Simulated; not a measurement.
# YKS2, PBE: a self-consistent calculation at fixed positions

Program: an electronic-structure code (development build), plane waves with its own PAW datasets. The cell matches entry 2105803 of the Crystallography Open Database, at 0.998 times its volume per atom.

## Input

Lengths are in Å, energies in eV and positions fractional. Keys for the starting density, mixing and convergence are left out.

```yaml
crystal:
  lattice:
    - [4.019386, 0.0, 0.0]
    - [-2.009693, 3.480893, 0.0]
    - [0.0, -2.320592, 7.290654]
  atoms:
    - { symbol: "Y", position: [0.5, 0.0, 0.5] }
    - { symbol: K, position: [0.0, 0.0, 0.0] }
    - { symbol: S, position: [0.23444, 0.46888, 0.70332] }
    - { symbol: S, position: [0.76556, 0.53112, 0.29668] }
kpoints:
  mp_grid: { grid: [5, 5, 3], shift: [0.0, 0.5, 0.5] }
magnetization:
  spin_polarized: false
scf:
  occupations: { method: fermi_dirac }
  lower_state_search: "off"
hamiltonian:
  pseudopotentials: { kind: paw }
  xc: pbe
basis:
  ecutwfc: 420
```

## Result

- Free energy: -7198.2381 eV per cell, -1799.5595 eV per atom (its zero depends on the PAW datasets)
- Energy extrapolated to zero smearing: -7198.2381 eV per cell
- Valence electrons: 32
- k-points at the start of the run: 24
- Spin: not polarised

Electrons near each atom are the smooth valence density's integral over a sphere (radii in Å: Y 1.40, K 1.40, S 1.32). The spheres may overlap, only waves up to 11 Å⁻¹ are summed, and the values aren't ionic charges.

| Atom | Electrons |
|---|---|
| Y 1 | 8.83 |
| K 2 | 7.86 |
| S 3 | 5.40 |
| S 4 | 5.40 |

Long-wave Fourier components of the smooth valence density, as its integral over the cell times exp(-iG·r), in electrons:

| h k l | d, Å | Re | Im |
|---|---|---|---|
| 0 0 1 | 7.291 | -4.55 | 0.00 |
| 0 0 2 | 3.645 | 6.24 | 0.00 |
| 0 1 -1 | 3.438 | 0.34 | 0.00 |
| 1 0 0 | 3.438 | 0.34 | 0.00 |
| 1 -1 0 | 3.438 | 0.34 | 0.00 |
| 1 0 -1 | 3.317 | 5.09 | 0.00 |
| 1 -1 1 | 3.317 | 5.09 | 0.00 |
| 0 1 0 | 3.317 | 5.09 | 0.00 |
| 0 1 -2 | 2.936 | 14.9 | 0.00 |
| 1 0 1 | 2.936 | 14.9 | 0.00 |
| 1 -1 -1 | 2.936 | 14.9 | 0.00 |
| 0 1 1 | 2.724 | 2.04 | 0.00 |
| 1 0 -2 | 2.724 | 2.04 | 0.00 |
| 1 -1 2 | 2.724 | 2.04 | 0.00 |

This state isn't known to be the ground state.
